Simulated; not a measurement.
# LaO6N2, a composed functional: a self-consistent calculation at fixed positions

Program: an electronic-structure code (development build), plane waves with its own PAW datasets. The cell is a crystal's, with a point defect. It was generated, and needn't be a real material.

## Input

Lengths are in Å, energies in eV and positions fractional. Keys for the starting density, mixing and convergence are left out.

```yaml
crystal:
  lattice:
    - [5.457548, 3.172057, 1.422319]
    - [-5.420946, 3.137426, 1.357703]
    - [-0.01169, -6.325554, 1.426111]
  atoms:
    - { symbol: La, position: [0.275323, 0.27762, 0.27511] }
    - { symbol: O, position: [0.56309, 0.15567, 0.153842] }
    - { symbol: O, position: [0.150411, 0.561659, 0.152832] }
    - { symbol: O, position: [0.151297, 0.153288, 0.562611] }
    - { symbol: O, position: [0.607802, 0.861107, 0.862226] }
    - { symbol: O, position: [0.856371, 0.601584, 0.851747] }
    - { symbol: O, position: [0.866833, 0.866066, 0.608647] }
    - { symbol: "N", position: [0.424141, 0.883312, 0.889577] }
    - { symbol: "N", position: [0.885273, 0.426322, 0.886825] }
kpoints:
  mp_grid: { grid: [5, 5, 5], shift: [0.5, 0.5, 0.0] }
magnetization:
  spin_polarized: false
scf:
  occupations: { method: fermi_dirac }
  lower_state_search: "off"
hamiltonian:
  pseudopotentials: { kind: paw }
  xc: { exchange: pbe, correlation: lda }
total_charge: -2
basis:
  ecutwfc: 420
```

## Result

- Free energy: -10531.9457 eV per cell, -1170.2162 eV per atom (its zero depends on the PAW datasets)
- Energy extrapolated to zero smearing: -10531.8674 eV per cell
- Valence electrons: 59
- k-points at the start of the run: 63
- Spin: not polarised

Electrons near each atom are the smooth valence density's integral over a sphere (radii in Å: La 1.40, O 0.95, N 1.02). The spheres may overlap, only waves up to 11 Å⁻¹ are summed, and the values aren't ionic charges.

| Atom | Electrons |
|---|---|
| La 1 | 8.23 |
| O 2 | 6.01 |
| O 3 | 6.01 |
| O 4 | 5.42 |
| O 5 | 5.90 |
| O 6 | 5.93 |
| O 7 | 5.48 |
| N 8 | 5.82 |
| N 9 | 5.87 |

Long-wave Fourier components of the smooth valence density, as its integral over the cell times exp(-iG·r), in electrons:

| h k l | d, Å | Re | Im |
|---|---|---|---|
| 1 0 -1 | 5.480 | 8.76 | 0.72 |
| 0 1 -1 | 5.449 | 8.99 | 0.96 |
| 1 -1 0 | 5.439 | 1.26 | 0.05 |
| 0 0 1 | 3.856 | 7.57 | 4.28 |
| 1 0 0 | 3.853 | 2.62 | -0.28 |
| 0 1 0 | 3.820 | 2.26 | -0.57 |
| 1 1 -2 | 3.160 | -12.5 | 1.38 |
| 1 -1 1 | 3.158 | -17.4 | 2.32 |
| 2 -1 -1 | 3.154 | -6.89 | -2.57 |
| 1 -2 1 | 3.136 | -6.31 | 2.56 |
| 1 1 -1 | 3.134 | -18.4 | 2.86 |
| 1 -1 -1 | 3.133 | -17.6 | -2.01 |
| 2 0 -2 | 2.740 | 12.6 | -1.05 |
| 0 1 -2 | 2.738 | 10.0 | 5.20 |

This state isn't known to be the ground state.
